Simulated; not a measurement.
# Ba2Ti2O6, r2SCAN +U: a self-consistent calculation at fixed positions

Program: an electronic-structure code (development build), plane waves with its own PAW datasets. The cell matches entry 9014627 of the Crystallography Open Database, at 1.035 times its volume per atom.

## Input

Lengths are in Å, energies in eV and positions fractional. Keys for the starting density, mixing and convergence are left out.

```yaml
crystal:
  lattice:
    - [-4.02708141, 2.8686101, 2.87842336]
    - [0.0, -2.8686101, 2.87842336]
    - [-4.02708141, -2.8686101, -2.87842336]
  atoms:
    - { symbol: Ba, position: [0.0, 0.0, 0.0] }
    - { symbol: Ba, position: [0.5, 0.0, 0.5] }
    - { symbol: Ti, position: [0.00715, 0.5143, 0.49285] }
    - { symbol: Ti, position: [0.50715, 0.5143, 0.99285] }
    - { symbol: O, position: [0.2445, 0.489, 0.7555] }
    - { symbol: O, position: [0.7445, 0.489, 0.2555] }
    - { symbol: O, position: [0.002215, 0.99223, 0.497785] }
    - { symbol: O, position: [0.502215, 0.99223, 0.997785] }
    - { symbol: O, position: [0.246115, 0.50443, 0.253885] }
    - { symbol: O, position: [0.746115, 0.50443, 0.753885] }
kpoints:
  mp_grid: { grid: [3, 5, 3], shift: [0.0, 0.5, 0.0] }
magnetization:
  spin_polarized: true
scf:
  occupations: { method: fermi_dirac }
hamiltonian:
  pseudopotentials: { kind: paw }
  xc: r2scan
  hubbard:
    projectors: all-electron-ortho-atomic
    sites: [{ species: Ti, l: d, u_eff: 2.63 }]
basis:
  ecutwfc: 500
```

## Result

- Free energy: -20363.0236 eV per cell, -2036.3024 eV per atom (its zero depends on the PAW datasets)
- Energy extrapolated to zero smearing: -20363.0236 eV per cell
- Valence electrons: 80
- k-points at the start of the run: 16
- Spin: collinear, with every site's spin moment under 0.01 μB

Electrons near each atom are the smooth valence density's integral over a sphere (radii in Å: Ba 1.40, Ti 1.40, O 0.95). The spheres may overlap, only waves up to 11 Å⁻¹ are summed, and the values aren't ionic charges.

| Atom | Electrons |
|---|---|
| Ba 1 | 7.41 |
| Ba 2 | 7.41 |
| Ti 3 | 11.44 |
| Ti 4 | 11.44 |
| O 5 | 5.74 |
| O 6 | 5.74 |
| O 7 | 5.74 |
| O 8 | 5.74 |
| O 9 | 5.74 |
| O 10 | 5.74 |

Long-wave Fourier components of the smooth valence density, as its integral over the cell times exp(-iG·r), in electrons:

| h k l | d, Å | Re | Im |
|---|---|---|---|
| 0 1 0 | 4.064 | -16.9 | 1.65 |
| 1 0 -1 | 4.064 | -16.9 | 1.65 |
| 1 0 1 | 4.027 | -17.0 | 0.00 |
| 1 1 -1 | 2.878 | 10.8 | -1.67 |
| 1 -1 -1 | 2.869 | 11.1 | 0.00 |
| 0 0 2 | 2.861 | 11.0 | 2.55 |
| 1 1 1 | 2.861 | 11.0 | -2.55 |
| 1 -1 1 | 2.861 | 11.0 | 2.55 |
| 2 0 0 | 2.861 | 11.0 | -2.55 |
| 0 1 -2 | 2.342 | 14.7 | 3.43 |
| 2 1 0 | 2.342 | 14.7 | 3.43 |
| 0 1 2 | 2.336 | 14.5 | 0.00 |
| 2 -1 0 | 2.336 | 14.5 | 0.00 |
| 0 2 0 | 2.032 | 30.2 | -0.57 |

This state isn't known to be the ground state.
